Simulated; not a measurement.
# Gd6Cu3O12, r2SCAN +U: a self-consistent calculation at fixed positions

Program: an electronic-structure code (development build), plane waves with its own PAW datasets. The cell is a slab in vacuum. It was generated, and needn't be a real material.

## Input

Lengths are in Å, energies in eV and positions fractional. Keys for the starting density, mixing and convergence are left out.

```yaml
crystal:
  lattice:
    - [3.817021, 0.0, 0.0]
    - [-0.038268, -3.810757, 0.0]
    - [0.0, 0.0, 32.7095792]
  atoms:
    - { symbol: Gd, position: [0.561859, 0.602292, 0.25986271], spin: 7.0 }
    - { symbol: Gd, position: [0.100082, 0.08022, 0.43690965], spin: 7.0 }
    - { symbol: Gd, position: [0.580689, 0.512094, 0.61191476], spin: 7.0 }
    - { symbol: Gd, position: [0.09062, 0.101963, 0.33379546], spin: 7.0 }
    - { symbol: Gd, position: [0.621374, 0.558597, 0.50555722], spin: 7.0 }
    - { symbol: Gd, position: [0.060809, 0.990522, 0.68758697], spin: 7.0 }
    - { symbol: Cu, position: [0.555174, 0.54273, 0.3866332], spin: -1.0 }
    - { symbol: Cu, position: [0.148491, 0.038622, 0.56339447], spin: -1.0 }
    - { symbol: Cu, position: [0.580406, 0.492669, 0.74013729], spin: -1.0 }
    - { symbol: O, position: [0.576919, 0.070758, 0.29865996] }
    - { symbol: O, position: [0.071097, 0.531176, 0.47223325] }
    - { symbol: O, position: [0.585241, 0.003319, 0.64856999] }
    - { symbol: O, position: [0.089279, 0.591816, 0.29368681] }
    - { symbol: O, position: [0.608363, 0.023513, 0.47094733] }
    - { symbol: O, position: [0.115733, 0.487732, 0.64541189] }
    - { symbol: O, position: [0.586577, 0.05312, 0.38787693] }
    - { symbol: O, position: [0.081677, 0.56425, 0.56124718] }
    - { symbol: O, position: [0.619987, 0.994688, 0.73549638] }
    - { symbol: O, position: [0.066985, 0.529944, 0.38429517] }
    - { symbol: O, position: [0.586076, 0.977707, 0.56413543] }
    - { symbol: O, position: [0.044822, 0.483811, 0.73702489] }
kpoints:
  mp_grid: { grid: [5, 5, 1], shift: [0.0, 0.0, 0.0] }
magnetization:
  spin_polarized: true
scf:
  occupations: { method: cold, width: 0.0292 }
hamiltonian:
  pseudopotentials: { kind: paw }
  xc: r2scan
  hubbard:
    sites:
      - { species: Cu, l: d, u_eff: 3.99 }
      - { species: Gd, l: f, u_eff: 7.16 }
    projectors: all-electron-ortho-atomic
efield:
  axis: 3
  dipole_correction: true
basis:
  ecutwfc: 500
```

## Result

- Free energy: -82811.3873 eV per cell, -3943.3994 eV per atom (its zero depends on the PAW datasets)
- Energy extrapolated to zero smearing: -82811.3870 eV per cell
- Valence electrons: 237
- k-points at the start of the run: 13
- Spin: collinear

Electrons near each atom are the smooth valence density's integral over a sphere (radii in Å: Gd 1.40, Cu 1.40, O 0.95). The spheres may overlap, only waves up to 11 Å⁻¹ are summed, and the values aren't ionic charges. The spin moments are the program's own, from other spheres that don't overlap.

| Atom | Electrons | Spin moment, μB |
|---|---|---|
| Gd 1 | 15.84 | 6.87 |
| Gd 2 | 16.01 | 6.78 |
| Gd 3 | 16.00 | 6.79 |
| Gd 4 | 15.85 | 6.85 |
| Gd 5 | 16.04 | 6.76 |
| Gd 6 | 15.80 | 6.86 |
| Cu 7 | 19.50 | -0.28 |
| Cu 8 | 19.67 | -0.52 |
| Cu 9 | 19.22 | -0.35 |
| O 10 | 5.80 | -0.04 |
| O 11 | 5.89 | -0.04 |
| O 12 | 5.78 | -0.13 |
| O 13 | 5.81 | -0.04 |
| O 14 | 5.86 | -0.04 |
| O 15 | 5.79 | -0.13 |
| O 16 | 5.76 | -0.10 |
| O 17 | 5.75 | -0.14 |
| O 18 | 5.65 | -0.05 |
| O 19 | 5.78 | -0.09 |
| O 20 | 5.84 | -0.12 |
| O 21 | 5.67 | -0.05 |

Long-wave Fourier components of the smooth valence density, as its integral over the cell times exp(-iG·r), in electrons:

| h k l | d, Å | Re | Im |
|---|---|---|---|
| 0 0 1 | 32.710 | -141 | 7.03 |
| 0 0 2 | 16.355 | -12.3 | 2.38 |
| 0 0 3 | 10.903 | 42.8 | -10.5 |
| 0 0 4 | 8.177 | 10.9 | -2.80 |
| 0 0 5 | 6.542 | -10.7 | 19.8 |
| 0 0 6 | 5.452 | -34.2 | -13.7 |
| 0 0 7 | 4.673 | 27.2 | -2.72 |
| 0 0 8 | 4.089 | 19.1 | 3.03 |
| 1 0 0 | 3.817 | -17.1 | 3.57 |
| 0 1 0 | 3.811 | -15.6 | 1.77 |
| 1 0 1 | 3.791 | -2.26 | 6.18 |
| 1 0 -1 | 3.791 | 6.53 | 2.45 |
| 0 1 1 | 3.785 | 1.86 | 2.23 |
| 0 1 -1 | 3.785 | -2.11 | 1.19 |

This state isn't known to be the ground state.
